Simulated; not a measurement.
# S4Au2I2, r2SCAN: a self-consistent calculation at fixed positions

Program: an electronic-structure code (development build), plane waves with its own PAW datasets. The cell is a known structure type with other elements put in, then strained and with its atoms displaced. It was generated, and needn't be a real material.

## Input

Lengths are in Å, energies in eV and positions fractional. Keys for the starting density, mixing and convergence are left out.

```yaml
crystal:
  lattice:
    - [1.770154, 3.004458, -0.000712]
    - [-1.724708, 2.97822, 0.002527]
    - [-0.015127, 0.004894, 16.168186]
  atoms:
    - { symbol: S, position: [0.964575, 0.96554, 0.172837] }
    - { symbol: S, position: [0.026686, 0.96723, 0.644873] }
    - { symbol: S, position: [0.039282, 0.050629, 0.338844] }
    - { symbol: S, position: [0.973437, 0.058922, 0.847726] }
    - { symbol: Au, position: [0.006101, 0.01374, 0.503985] }
    - { symbol: Au, position: [0.010695, 0.99341, 0.988497] }
    - { symbol: I, position: [0.399968, 0.242898, 0.241952] }
    - { symbol: I, position: [0.654439, 0.598883, 0.756956] }
kpoints:
  mp_grid: { grid: [6, 6, 2], shift: [0.5, 0.0, 0.5] }
magnetization:
  spin_polarized: false
scf:
  occupations: { method: gaussian, width: 0.0588 }
  lower_state_search: "off"
hamiltonian:
  pseudopotentials: { kind: paw }
  xc: r2scan
basis:
  ecutwfc: 500
```

## Result

- Free energy: -44992.9493 eV per cell, -5624.1187 eV per atom (its zero depends on the PAW datasets)
- Energy extrapolated to zero smearing: -44992.9459 eV per cell
- Valence electrons: 96
- k-points at the start of the run: 36
- Spin: not polarised

Electrons near each atom are the smooth valence density's integral over a sphere (radii in Å: S 1.32, Au 1.40, I 1.40). The spheres may overlap, only waves up to 11 Å⁻¹ are summed, and the values aren't ionic charges.

| Atom | Electrons |
|---|---|
| S 1 | 5.98 |
| S 2 | 5.42 |
| S 3 | 5.54 |
| S 4 | 5.76 |
| Au 5 | 17.73 |
| Au 6 | 17.72 |
| I 7 | 15.78 |
| I 8 | 15.33 |

Long-wave Fourier components of the smooth valence density, as its integral over the cell times exp(-iG·r), in electrons:

| h k l | d, Å | Re | Im |
|---|---|---|---|
| 0 0 1 | 16.168 | 0.91 | 1.10 |
| 0 0 2 | 8.084 | -4.17 | 1.71 |
| 0 0 3 | 5.389 | -4.36 | 7.80 |
| 0 0 4 | 4.042 | 42.3 | 2.92 |
| 0 0 5 | 3.234 | 5.87 | 5.28 |
| 1 0 0 | 3.038 | 20.1 | 1.14 |
| 0 1 0 | 2.998 | 25.6 | -5.37 |
| 1 1 0 | 2.991 | 26.4 | -4.55 |
| 1 0 -1 | 2.986 | 13.0 | -2.39 |
| 1 0 1 | 2.985 | -14.9 | 4.14 |
| 0 1 1 | 2.949 | -15.9 | -6.68 |
| 0 1 -1 | 2.946 | 14.8 | 8.70 |
| 1 1 1 | 2.942 | 17.2 | 9.04 |
| 1 1 -1 | 2.941 | -18.0 | -5.10 |

This state isn't known to be the ground state.
